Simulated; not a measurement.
# Ir7Tm7, a composed functional: a self-consistent calculation at fixed positions

Program: an electronic-structure code (development build), plane waves with its own PAW datasets. The cell is a slab in vacuum. It was generated, and needn't be a real material.

## Input

Lengths are in Å, energies in eV and positions fractional. Keys for the starting density, mixing and convergence are left out.

```yaml
crystal:
  lattice:
    - [4.758016, 0.0, 0.0]
    - [0.017579, 3.373587, 0.0]
    - [0.0, 0.0, 31.85384948]
  atoms:
    - { symbol: Ir, position: [0.250192, 0.971072, 0.26684373] }
    - { symbol: Ir, position: [0.728802, 0.099422, 0.34694006] }
    - { symbol: Ir, position: [0.16415, 0.076785, 0.41736605] }
    - { symbol: Ir, position: [0.724392, 0.078767, 0.50241197] }
    - { symbol: Ir, position: [0.17166, 0.175273, 0.57721337] }
    - { symbol: Ir, position: [0.631409, 0.187561, 0.65601572] }
    - { symbol: Ir, position: [0.167872, 0.156361, 0.73315627] }
    - { symbol: Tm, position: [0.721378, 0.502443, 0.26846808] }
    - { symbol: Tm, position: [0.233109, 0.60788, 0.34483557] }
    - { symbol: Tm, position: [0.713529, 0.561317, 0.42681171] }
    - { symbol: Tm, position: [0.203137, 0.59906, 0.5062365] }
    - { symbol: Tm, position: [0.678749, 0.658278, 0.57809045] }
    - { symbol: Tm, position: [0.136802, 0.639851, 0.65054271] }
    - { symbol: Tm, position: [0.638443, 0.708038, 0.72468671] }
kpoints:
  mp_grid: { grid: [4, 5, 1], shift: [0.0, 0.5, 0.0] }
magnetization:
  spin_polarized: false
scf:
  occupations: { method: fermi_dirac }
hamiltonian:
  pseudopotentials: { kind: paw }
  xc: { exchange: r2scan, correlation: pbesol }
efield:
  axis: 3
  dipole_correction: true
basis:
  ecutwfc: 500
```

## Result

- Free energy: -174270.3389 eV per cell, -12447.8814 eV per atom (its zero depends on the PAW datasets)
- Energy extrapolated to zero smearing: -174269.2471 eV per cell
- Valence electrons: 280
- k-points at the start of the run: 11
- Spin: not polarised

Electrons near each atom are the smooth valence density's integral over a sphere (radii in Å: Ir 1.40, Tm 1.40). The spheres may overlap, only waves up to 11 Å⁻¹ are summed, and the values aren't ionic charges.

| Atom | Electrons |
|---|---|
| Ir 1 | 15.90 |
| Ir 2 | 15.93 |
| Ir 3 | 15.96 |
| Ir 4 | 15.98 |
| Ir 5 | 16.05 |
| Ir 6 | 16.04 |
| Ir 7 | 15.85 |
| Tm 8 | 20.94 |
| Tm 9 | 21.03 |
| Tm 10 | 21.02 |
| Tm 11 | 21.04 |
| Tm 12 | 21.06 |
| Tm 13 | 21.03 |
| Tm 14 | 21.03 |

Long-wave Fourier components of the smooth valence density, as its integral over the cell times exp(-iG·r), in electrons:

| h k l | d, Å | Re | Im |
|---|---|---|---|
| 0 0 1 | 31.854 | -165 | 0.94 |
| 0 0 2 | 15.927 | -20.3 | -4.56 |
| 0 0 3 | 10.618 | 55.6 | 5.65 |
| 0 0 4 | 7.963 | 18.8 | -2.27 |
| 0 0 5 | 6.371 | -30.8 | 2.05 |
| 0 0 6 | 5.309 | -22.2 | -7.21 |
| 1 0 0 | 4.758 | -1.38 | 5.05 |
| 1 0 1 | 4.706 | -2.93 | -4.30 |
| 1 0 -1 | 4.706 | -6.25 | -0.26 |
| 1 0 2 | 4.559 | 10.9 | 1.64 |
| 1 0 -2 | 4.559 | 11.4 | -2.90 |
| 0 0 7 | 4.551 | 22.0 | 8.29 |
| 1 0 3 | 4.342 | -2.47 | -3.91 |
| 1 0 -3 | 4.342 | -5.52 | -2.51 |

This state isn't known to be the ground state.
